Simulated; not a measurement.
# Si7Dy4, PBE: a self-consistent calculation at fixed positions

Program: an electronic-structure code (development build), plane waves with its own PAW datasets. The cell is a crystal's, with a point defect. It was generated, and needn't be a real material.

## Input

Lengths are in Å, energies in eV and positions fractional. Keys for the starting density, mixing and convergence are left out.

```yaml
crystal:
  lattice:
    - [-2.062919, 2.068457, 6.612519]
    - [4.11678, 0.002531, -0.003608]
    - [0.005063, 8.252279, 0.008285]
  atoms:
    - { symbol: Si, position: [0.819889, 0.402049, 0.276602] }
    - { symbol: Si, position: [0.797718, 0.46097, 0.785157] }
    - { symbol: Si, position: [0.328352, 0.646341, 0.414927] }
    - { symbol: Si, position: [0.694297, 0.844517, 0.372184] }
    - { symbol: Si, position: [0.675918, 0.801793, 0.789939] }
    - { symbol: Si, position: [0.130644, 0.580141, 0.20819] }
    - { symbol: Si, position: [0.20192, 0.592071, 0.689029] }
    - { symbol: Dy, position: [0.957121, 0.011024, 0.004472] }
    - { symbol: Dy, position: [0.054741, 0.085252, 0.476292] }
    - { symbol: Dy, position: [0.533826, 0.295638, 0.626852] }
    - { symbol: Dy, position: [0.520518, 0.299006, 0.10483] }
kpoints:
  mp_grid: { grid: [3, 5, 3], shift: [0.5, 0.5, 0.0] }
magnetization:
  spin_polarized: false
scf:
  occupations: { method: fermi_dirac }
  lower_state_search: "off"
hamiltonian:
  pseudopotentials: { kind: paw }
  xc: pbe
basis:
  ecutwfc: 420
```

## Result

- Free energy: -46859.4802 eV per cell, -4259.9527 eV per atom (its zero depends on the PAW datasets)
- Energy extrapolated to zero smearing: -46858.0376 eV per cell
- Valence electrons: 108
- k-points at the start of the run: 23
- Spin: not polarised

Electrons near each atom are the smooth valence density's integral over a sphere (radii in Å: Si 1.40, Dy 1.40). The spheres may overlap, only waves up to 11 Å⁻¹ are summed, and the values aren't ionic charges.

| Atom | Electrons |
|---|---|
| Si 1 | 3.98 |
| Si 2 | 4.01 |
| Si 3 | 3.73 |
| Si 4 | 3.66 |
| Si 5 | 3.93 |
| Si 6 | 3.62 |
| Si 7 | 3.41 |
| Dy 8 | 17.92 |
| Dy 9 | 18.09 |
| Dy 10 | 18.14 |
| Dy 11 | 17.92 |

Long-wave Fourier components of the smooth valence density, as the integral over the cell of the density times exp(-iG·r), in electrons:

| h k l | d, Å | Re | Im |
|---|---|---|---|
| 0 0 1 | 7.873 | -2.76 | -2.34 |
| 1 0 0 | 6.609 | 0.24 | 8.32 |
| 1 0 1 | 6.029 | -2.96 | 5.39 |
| 1 0 -1 | 4.448 | 3.36 | 15.4 |
| 1 0 2 | 3.941 | 24.0 | 26.1 |
| 0 0 2 | 3.936 | 24.9 | -22.2 |
| 1 -1 0 | 3.933 | 28.2 | -17.8 |
| 0 1 0 | 3.929 | 12.5 | -31.7 |
| 0 1 1 | 3.650 | 1.51 | 1.08 |
| 1 -1 1 | 3.648 | 3.99 | -2.95 |
| 2 0 1 | 3.437 | 6.33 | 14.1 |
| 1 -1 -1 | 3.401 | -1.65 | 0.27 |
| 0 1 -1 | 3.394 | 2.01 | 5.69 |
| 2 0 0 | 3.304 | 41.1 | -12.0 |

This state isn't known to be the ground state. Spin polarisation was switched off, and a magnetic state may lie much lower.
